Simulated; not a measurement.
# Si4Ta4Rh4, RPBE: a self-consistent calculation at fixed positions

Program: an electronic-structure code (development build), plane waves with its own PAW datasets. The cell is strained, with displaced atoms. It was generated, and needn't be a real material.

## Input

Lengths are in Å, energies in eV and positions fractional. Keys for the starting density, mixing and convergence are left out.

```yaml
crystal:
  lattice:
    - [6.375573, 0.069443, 0.009358]
    - [0.040874, 3.756042, -0.001625]
    - [0.010728, -0.003165, 7.222366]
  atoms:
    - { symbol: Si, position: [0.787712, 0.247214, 0.618698] }
    - { symbol: Si, position: [0.69384, 0.73593, 0.122811] }
    - { symbol: Si, position: [0.27072, 0.323282, 0.858325] }
    - { symbol: Si, position: [0.173781, 0.826235, 0.342899] }
    - { symbol: Ta, position: [0.984888, 0.272526, 0.15094] }
    - { symbol: Ta, position: [0.489066, 0.736854, 0.712849] }
    - { symbol: Ta, position: [0.562475, 0.176468, 0.321437] }
    - { symbol: Ta, position: [0.979799, 0.72674, 0.829378] }
    - { symbol: Rh, position: [0.16134, 0.218991, 0.560788] }
    - { symbol: Rh, position: [0.351863, 0.742239, 0.088107] }
    - { symbol: Rh, position: [0.613899, 0.244822, 0.955137] }
    - { symbol: Rh, position: [0.851047, 0.793226, 0.435413] }
kpoints:
  mp_grid: { grid: [3, 5, 3], shift: [0.0, 0.0, 0.5] }
magnetization:
  spin_polarized: false
scf:
  occupations: { method: fermi_dirac }
  lower_state_search: "off"
hamiltonian:
  pseudopotentials: { kind: paw }
  xc: rpbe
basis:
  ecutwfc: 420
```

## Result

- Free energy: -67979.8262 eV per cell, -5664.9855 eV per atom (its zero depends on the PAW datasets)
- Energy extrapolated to zero smearing: -67979.7343 eV per cell
- Valence electrons: 136
- k-points at the start of the run: 23
- Spin: not polarised

Electrons near each atom are the smooth valence density's integral over a sphere (radii in Å: Si 1.40, Ta 1.40, Rh 1.40). The spheres may overlap, only waves up to 11 Å⁻¹ are summed, and the values aren't ionic charges.

| Atom | Electrons |
|---|---|
| Si 1 | 4.20 |
| Si 2 | 4.79 |
| Si 3 | 4.48 |
| Si 4 | 4.63 |
| Ta 5 | 11.35 |
| Ta 6 | 11.26 |
| Ta 7 | 11.46 |
| Ta 8 | 11.27 |
| Rh 9 | 16.74 |
| Rh 10 | 16.96 |
| Rh 11 | 17.01 |
| Rh 12 | 17.04 |

Long-wave Fourier components of the smooth valence density, as the integral over the cell of the density times exp(-iG·r), in electrons:

| h k l | d, Å | Re | Im |
|---|---|---|---|
| 0 0 1 | 7.222 | 4.16 | -2.89 |
| 1 0 0 | 6.374 | -2.09 | 3.05 |
| 1 0 1 | 4.786 | -13.1 | -0.79 |
| 1 0 -1 | 4.772 | -21.4 | -0.81 |
| 0 1 0 | 3.755 | 6.12 | 0.54 |
| 0 0 2 | 3.611 | 13.4 | -2.47 |
| 0 1 -1 | 3.333 | -5.20 | 4.74 |
| 0 1 1 | 3.331 | -11.7 | -4.69 |
| 1 1 0 | 3.267 | -0.03 | 3.43 |
| 1 -1 0 | 3.205 | -1.85 | 1.19 |
| 2 0 0 | 3.187 | 11.4 | -1.67 |
| 1 0 2 | 3.146 | -19.8 | 0.53 |
| 1 0 -2 | 3.138 | 25.5 | 0.34 |
| 1 1 1 | 2.977 | 24.7 | -3.20 |

This state isn't known to be the ground state.
